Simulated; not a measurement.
# Fe2C2O6, PBE: a self-consistent calculation at fixed positions

Program: an electronic-structure code (development build), plane waves with its own PAW datasets. The cell is strained, with displaced atoms. It was generated, and needn't be a real material.

## Input

Lengths are in Å, energies in eV and positions fractional. Keys for the starting density, mixing and convergence are left out.

```yaml
crystal:
  lattice:
    - [4.5268, -0.012759, 0.112016]
    - [-2.27445, 3.908383, -0.103703]
    - [-2.156462, 1.25266, 4.304253]
  atoms:
    - { symbol: Fe, position: [0.002207, 0.999219, 0.001096], spin: 4.0 }
    - { symbol: Fe, position: [0.507901, 0.49323, 0.517472], spin: 4.0 }
    - { symbol: C, position: [0.252164, 0.747104, 0.752469], spin: 0.0 }
    - { symbol: C, position: [0.768417, 0.262637, 0.254309], spin: 0.0 }
    - { symbol: O, position: [0.511422, 0.74284, 0.742085], spin: 0.0 }
    - { symbol: O, position: [0.2619, 0.032912, 0.759402], spin: 0.0 }
    - { symbol: O, position: [0.975462, 0.473598, 0.759693], spin: 0.0 }
    - { symbol: O, position: [0.469231, 0.24893, 0.246376], spin: 0.0 }
    - { symbol: O, position: [0.737724, 0.983673, 0.239846], spin: 0.0 }
    - { symbol: O, position: [0.037084, 0.533523, 0.24861], spin: 0.0 }
kpoints:
  mp_grid: { grid: [5, 5, 4], shift: [0.5, 0.5, 0.0] }
magnetization:
  spin_polarized: true
  magnetic_field: -90.69
scf:
  occupations: { method: methfessel_paxton, width: 0.183 }
hamiltonian:
  pseudopotentials: { kind: paw }
  xc: pbe
basis:
  ecutwfc: 420
```

## Result

- Free energy: -12861.4940 eV per cell, -1286.1494 eV per atom (its zero depends on the PAW datasets)
- Energy extrapolated to zero smearing: -12861.4941 eV per cell
- Valence electrons: 76
- k-points at the start of the run: 51
- Spin: collinear
- Total spin moment of the cell: about 0.0 μB

Electrons near each atom are the smooth valence density's integral over a sphere (radii in Å: Fe 1.40, C 1.06, O 0.95). The spheres may overlap, only waves up to 11 Å⁻¹ are summed, and the values aren't ionic charges. The spin moments are the program's own, from other spheres that don't overlap.

| Atom | Electrons | Spin moment, μB |
|---|---|---|
| Fe 1 | 16.41 | 0.03 |
| Fe 2 | 16.50 | -0.03 |
| C 3 | 6.55 | 0.00 |
| C 4 | 6.47 | 0.00 |
| O 5 | 6.16 | 0.00 |
| O 6 | 6.06 | 0.00 |
| O 7 | 6.09 | 0.00 |
| O 8 | 6.00 | 0.00 |
| O 9 | 6.11 | 0.00 |
| O 10 | 6.12 | 0.00 |

Long-wave Fourier components of the smooth valence density, as its integral over the cell times exp(-iG·r), in electrons:

| h k l | d, Å | Re | Im |
|---|---|---|---|
| 0 0 1 | 4.371 | 0.91 | 1.35 |
| 1 0 0 | 3.774 | -0.58 | -0.55 |
| 0 1 0 | 3.764 | -0.36 | -0.79 |
| 1 -1 -1 | 3.700 | -0.40 | -0.87 |
| 1 -1 0 | 3.450 | 12.4 | -0.96 |
| 0 1 1 | 3.317 | 13.6 | -1.36 |
| 1 0 -1 | 3.310 | 13.6 | 0.83 |
| 1 0 1 | 2.550 | 29.5 | -2.13 |
| 0 1 -1 | 2.541 | 29.2 | 1.63 |
| 1 -1 -2 | 2.449 | 27.8 | 1.47 |
| 2 -1 -1 | 2.261 | 12.8 | -1.16 |
| 1 -2 -1 | 2.259 | 12.6 | -1.09 |
| 1 1 0 | 2.250 | 12.7 | 0.00 |
| 1 -1 1 | 2.238 | 0.07 | 1.56 |

This state isn't known to be the ground state.
